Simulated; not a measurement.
# Cl2O2Sc2, a composed functional: a self-consistent calculation at fixed positions

Program: an electronic-structure code (development build), plane waves with its own PAW datasets. The cell is a known structure type with other elements put in, at an estimated volume, with no exact symmetry. It was generated, and needn't be a real material.

## Input

Lengths are in Å, energies in eV and positions fractional. Keys for the starting density, mixing and convergence are left out.

```yaml
crystal:
  lattice:
    - [3.50813141, -0.03315758, 0.03048354]
    - [-0.0369287, 3.84205167, -0.08756628]
    - [0.07469598, -0.19265863, 8.63582666]
  atoms:
    - { symbol: Cl, position: [0.225892, 0.224443, 0.173051] }
    - { symbol: Cl, position: [0.753658, 0.733825, 0.828313] }
    - { symbol: O, position: [0.756801, 0.756652, 0.460233] }
    - { symbol: O, position: [0.209159, 0.254881, 0.525085] }
    - { symbol: Sc, position: [0.751541, 0.270279, 0.402291] }
    - { symbol: Sc, position: [0.253694, 0.786948, 0.610203] }
kpoints:
  mp_grid: { grid: [5, 5, 2], shift: [0.5, 0.0, 0.5] }
magnetization:
  spin_polarized: false
scf:
  occupations: { method: gaussian, width: 0.1587 }
  lower_state_search: "off"
hamiltonian:
  pseudopotentials: { kind: paw }
  xc: { exchange: { rpbe: 0.88, rpw86: 0.12 }, correlation: pbe }
basis:
  ecutwfc: 420
```

## Result

- Free energy: -7604.7338 eV per cell, -1267.4556 eV per atom (its zero depends on the PAW datasets)
- Energy extrapolated to zero smearing: -7604.7338 eV per cell
- Valence electrons: 48
- k-points at the start of the run: 25
- Spin: not polarised

Electrons near each atom are the smooth valence density's integral over a sphere (radii in Å: Cl 1.28, O 0.95, Sc 1.40). The spheres may overlap, only waves up to 11 Å⁻¹ are summed, and the values aren't ionic charges.

| Atom | Electrons |
|---|---|
| Cl 1 | 6.23 |
| Cl 2 | 6.22 |
| O 3 | 5.81 |
| O 4 | 5.83 |
| Sc 5 | 10.26 |
| Sc 6 | 9.86 |

Long-wave Fourier components of the smooth valence density, as its integral over the cell times exp(-iG·r), in electrons:

| h k l | d, Å | Re | Im |
|---|---|---|---|
| 0 0 1 | 8.628 | -21.1 | -0.02 |
| 0 0 2 | 4.314 | 8.18 | 0.59 |
| 0 1 0 | 3.839 | 1.07 | -0.12 |
| 0 1 -1 | 3.567 | 13.7 | 0.11 |
| 1 0 0 | 3.507 | 2.16 | 0.23 |
| 0 1 1 | 3.450 | -14.2 | 1.02 |
| 1 0 1 | 3.268 | 1.97 | -0.82 |
| 1 0 -1 | 3.230 | -4.03 | 0.07 |
| 0 1 -2 | 2.934 | -2.78 | 1.41 |
| 0 0 3 | 2.876 | -9.31 | -1.48 |
| 0 1 2 | 2.806 | 2.70 | -3.82 |
| 1 0 2 | 2.744 | -18.7 | 0.32 |
| 1 0 -2 | 2.700 | 20.0 | 1.10 |
| 1 -1 0 | 2.613 | 2.70 | -0.98 |

This state isn't known to be the ground state.
